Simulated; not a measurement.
# Br6Au2Rb2, PBE: a self-consistent calculation at fixed positions

Program: an electronic-structure code (development build), plane waves with its own PAW datasets. The cell is strained, with displaced atoms. It was generated, and needn't be a real material.

## Input

Lengths are in Å, energies in eV and positions fractional. Keys for the starting density, mixing and convergence are left out.

```yaml
crystal:
  lattice:
    - [-0.092676, 7.142765, 0.115524]
    - [3.37432, -3.524228, 5.414026]
    - [5.19109, 3.415212, -5.191444]
  atoms:
    - { symbol: Br, position: [0.290155, 0.227717, 0.655773] }
    - { symbol: Br, position: [0.703219, 0.791111, 0.371372] }
    - { symbol: Au, position: [0.990866, 0.989261, 0.990974] }
    - { symbol: Rb, position: [0.762856, 0.282112, 0.742911] }
    - { symbol: Rb, position: [0.236617, 0.739798, 0.259096] }
    - { symbol: Au, position: [0.499903, 0.50732, 0.504904] }
    - { symbol: Br, position: [0.268438, 0.251389, 0.170509] }
    - { symbol: Br, position: [0.192653, 0.743712, 0.837898] }
    - { symbol: Br, position: [0.712527, 0.740289, 0.823087] }
    - { symbol: Br, position: [0.780579, 0.238559, 0.172701] }
kpoints:
  mp_grid: { grid: [3, 3, 3], shift: [0.0, 0.5, 0.0] }
magnetization:
  spin_polarized: false
scf:
  occupations: { method: fermi_dirac }
  lower_state_search: "off"
hamiltonian:
  pseudopotentials: { kind: paw }
  xc: pbe
basis:
  ecutwfc: 420
```

## Result

- Free energy: -49540.5535 eV per cell, -4954.0554 eV per atom (its zero depends on the PAW datasets)
- Energy extrapolated to zero smearing: -49540.5505 eV per cell
- Valence electrons: 98
- k-points at the start of the run: 14
- Spin: not polarised

Electrons near each atom are the smooth valence density's integral over a sphere (radii in Å: Br 1.40, Au 1.40, Rb 1.40). The spheres may overlap, only waves up to 11 Å⁻¹ are summed, and the values aren't ionic charges.

| Atom | Electrons |
|---|---|
| Br 1 | 6.22 |
| Br 2 | 6.27 |
| Au 3 | 17.86 |
| Rb 4 | 7.44 |
| Rb 5 | 7.43 |
| Au 6 | 18.02 |
| Br 7 | 6.07 |
| Br 8 | 6.08 |
| Br 9 | 6.11 |
| Br 10 | 6.04 |

Long-wave Fourier components of the smooth valence density, as its integral over the cell times exp(-iG·r), in electrons:

| h k l | d, Å | Re | Im |
|---|---|---|---|
| 0 0 1 | 7.198 | 3.18 | 2.06 |
| 0 1 0 | 6.221 | 0.09 | 1.86 |
| 1 0 0 | 6.043 | -0.93 | 1.02 |
| 1 -1 1 | 5.859 | 0.21 | 0.80 |
| 1 -1 0 | 5.513 | 28.8 | 0.47 |
| 1 0 1 | 5.405 | 28.7 | 0.48 |
| 0 1 -1 | 5.381 | 28.0 | 1.39 |
| 0 1 1 | 4.235 | 30.4 | -1.58 |
| 1 0 -1 | 4.112 | 35.9 | -0.43 |
| 1 -1 2 | 3.954 | 34.1 | 1.70 |
| 1 1 0 | 3.687 | 29.0 | 1.07 |
| 1 -1 -1 | 3.645 | -8.20 | -3.38 |
| 1 -2 1 | 3.634 | 28.5 | 2.11 |
| 0 0 2 | 3.599 | 6.79 | 1.13 |

This state isn't known to be the ground state.
